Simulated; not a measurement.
# Gd2O4Rb2, PBE: a self-consistent calculation at fixed positions

Program: an electronic-structure code (development build), plane waves with its own PAW datasets. The cell is strained, with displaced atoms. It was generated, and needn't be a real material.

## Input

Lengths are in Å, energies in eV and positions fractional. Keys for the starting density, mixing and convergence are left out.

```yaml
crystal:
  lattice:
    - [5.415664, 3.148722, 0.052506]
    - [-1.783085, 3.110381, -0.0046]
    - [1.857746, 1.070128, 6.571837]
  atoms:
    - { symbol: Gd, position: [0.965149, 0.522799, 0.582758] }
    - { symbol: Gd, position: [0.493551, 0.959355, 0.533577] }
    - { symbol: O, position: [0.257333, 0.428595, 0.68351] }
    - { symbol: O, position: [0.785565, 0.005163, 0.695242] }
    - { symbol: O, position: [0.245918, 0.974143, 0.35056] }
    - { symbol: O, position: [0.726462, 0.522925, 0.359267] }
    - { symbol: Rb, position: [0.988553, 0.030765, 0.008208] }
    - { symbol: Rb, position: [0.468717, 0.628298, 0.01853] }
kpoints:
  mp_grid: { grid: [3, 5, 3], shift: [0.0, 0.5, 0.5] }
magnetization:
  spin_polarized: false
scf:
  occupations: { method: fermi_dirac }
  lower_state_search: "off"
hamiltonian:
  pseudopotentials: { kind: paw }
  xc: pbe
basis:
  ecutwfc: 420
```

## Result

- Free energy: -27463.2531 eV per cell, -3432.9066 eV per atom (its zero depends on the PAW datasets)
- Energy extrapolated to zero smearing: -27462.4946 eV per cell
- Valence electrons: 78
- k-points at the start of the run: 23
- Spin: not polarised

Electrons near each atom are the smooth valence density's integral over a sphere (radii in Å: Gd 1.40, O 0.95, Rb 1.40). The spheres may overlap, only waves up to 11 Å⁻¹ are summed, and the values aren't ionic charges.

| Atom | Electrons |
|---|---|
| Gd 1 | 16.13 |
| Gd 2 | 15.98 |
| O 3 | 5.67 |
| O 4 | 5.73 |
| O 5 | 5.56 |
| O 6 | 5.59 |
| Rb 7 | 7.51 |
| Rb 8 | 7.52 |

Long-wave Fourier components of the smooth valence density, as its integral over the cell times exp(-iG·r), in electrons:

| h k l | d, Å | Re | Im |
|---|---|---|---|
| 0 0 1 | 6.554 | -25.8 | 11.3 |
| 1 0 0 | 5.939 | 0.09 | 1.56 |
| 1 0 1 | 5.323 | 0.30 | 3.16 |
| 1 0 -1 | 3.835 | 3.47 | -7.47 |
| 0 1 0 | 3.585 | 1.68 | 6.65 |
| 1 0 2 | 3.356 | -4.10 | -5.10 |
| 0 0 2 | 3.277 | 15.5 | -13.2 |
| 0 1 -1 | 3.149 | -1.45 | 0.90 |
| 0 1 1 | 3.142 | 2.83 | -4.38 |
| 2 0 1 | 3.101 | -7.57 | 3.02 |
| 1 1 0 | 3.078 | -12.9 | -7.36 |
| 1 -1 0 | 3.060 | -10.2 | 2.86 |
| 1 1 1 | 2.979 | 11.8 | -5.98 |
| 2 0 0 | 2.970 | 10.2 | 8.27 |

This state isn't known to be the ground state.
